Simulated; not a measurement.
# Be3F6, a composed functional: a self-consistent calculation at fixed positions

Program: an electronic-structure code (development build), plane waves with its own PAW datasets. The cell is strained, with displaced atoms. It was generated, and needn't be a real material.

## Input

Lengths are in Å, energies in eV and positions fractional. Keys for the starting density, mixing and convergence are left out.

```yaml
crystal:
  lattice:
    - [4.864758, 0.017581, -0.082006]
    - [-2.417153, 3.953579, -0.039495]
    - [-0.0907, -0.102806, 5.044111]
  atoms:
    - { symbol: Be, position: [0.520377, 0.069028, 0.319955] }
    - { symbol: Be, position: [0.037314, 0.491726, 0.659496] }
    - { symbol: Be, position: [0.523541, 0.546735, 0.9911] }
    - { symbol: F, position: [0.401823, 0.242769, 0.208573] }
    - { symbol: F, position: [0.734498, 0.128639, 0.55127] }
    - { symbol: F, position: [0.881642, 0.579102, 0.898837] }
    - { symbol: F, position: [0.277104, 0.422091, 0.804443] }
    - { symbol: F, position: [0.184505, 0.754485, 0.453722] }
    - { symbol: F, position: [0.580962, 0.875112, 0.112651] }
kpoints:
  mp_grid: { grid: [4, 5, 4], shift: [0.0, 0.0, 0.0] }
magnetization:
  spin_polarized: false
scf:
  occupations: { method: tetrahedron }
  lower_state_search: "off"
hamiltonian:
  pseudopotentials: { kind: paw }
  xc: { exchange: r2scan, correlation: pbesol }
basis:
  ecutwfc: 500
```

## Result

- Free energy: -5161.9793 eV per cell, -573.5533 eV per atom (its zero depends on the PAW datasets)
- Valence electrons: 48
- k-points at the start of the run: 42
- Spin: not polarised

Electrons near each atom are the smooth valence density's integral over a sphere (radii in Å: Be 1.31, F 0.96). The spheres may overlap, only waves up to 11 Å⁻¹ are summed, and the values aren't ionic charges.

| Atom | Electrons |
|---|---|
| Be 1 | 7.47 |
| Be 2 | 5.53 |
| Be 3 | 5.98 |
| F 4 | 6.93 |
| F 5 | 6.89 |
| F 6 | 6.82 |
| F 7 | 6.95 |
| F 8 | 6.86 |
| F 9 | 6.91 |

Long-wave Fourier components of the smooth valence density, as its integral over the cell times exp(-iG·r), in electrons:

| h k l | d, Å | Re | Im |
|---|---|---|---|
| 0 0 1 | 5.039 | 1.66 | -0.35 |
| 1 0 0 | 4.156 | -5.90 | -1.99 |
| 1 -1 0 | 4.132 | -7.90 | 1.03 |
| 0 1 0 | 3.960 | -2.50 | -0.14 |
| 1 0 -1 | 3.289 | -2.64 | -7.25 |
| 1 -1 -1 | 3.208 | 13.6 | -1.20 |
| 1 -1 1 | 3.182 | 5.27 | -0.48 |
| 0 1 -1 | 3.177 | -7.65 | 11.8 |
| 1 0 1 | 3.129 | -5.58 | 11.4 |
| 0 1 1 | 3.054 | -5.93 | -8.49 |
| 0 0 2 | 2.519 | 2.17 | 0.28 |
| 2 -1 0 | 2.431 | -6.77 | -11.7 |
| 1 1 0 | 2.326 | -6.09 | 11.2 |
| 1 -2 0 | 2.314 | -5.48 | 12.3 |

This state isn't known to be the ground state.
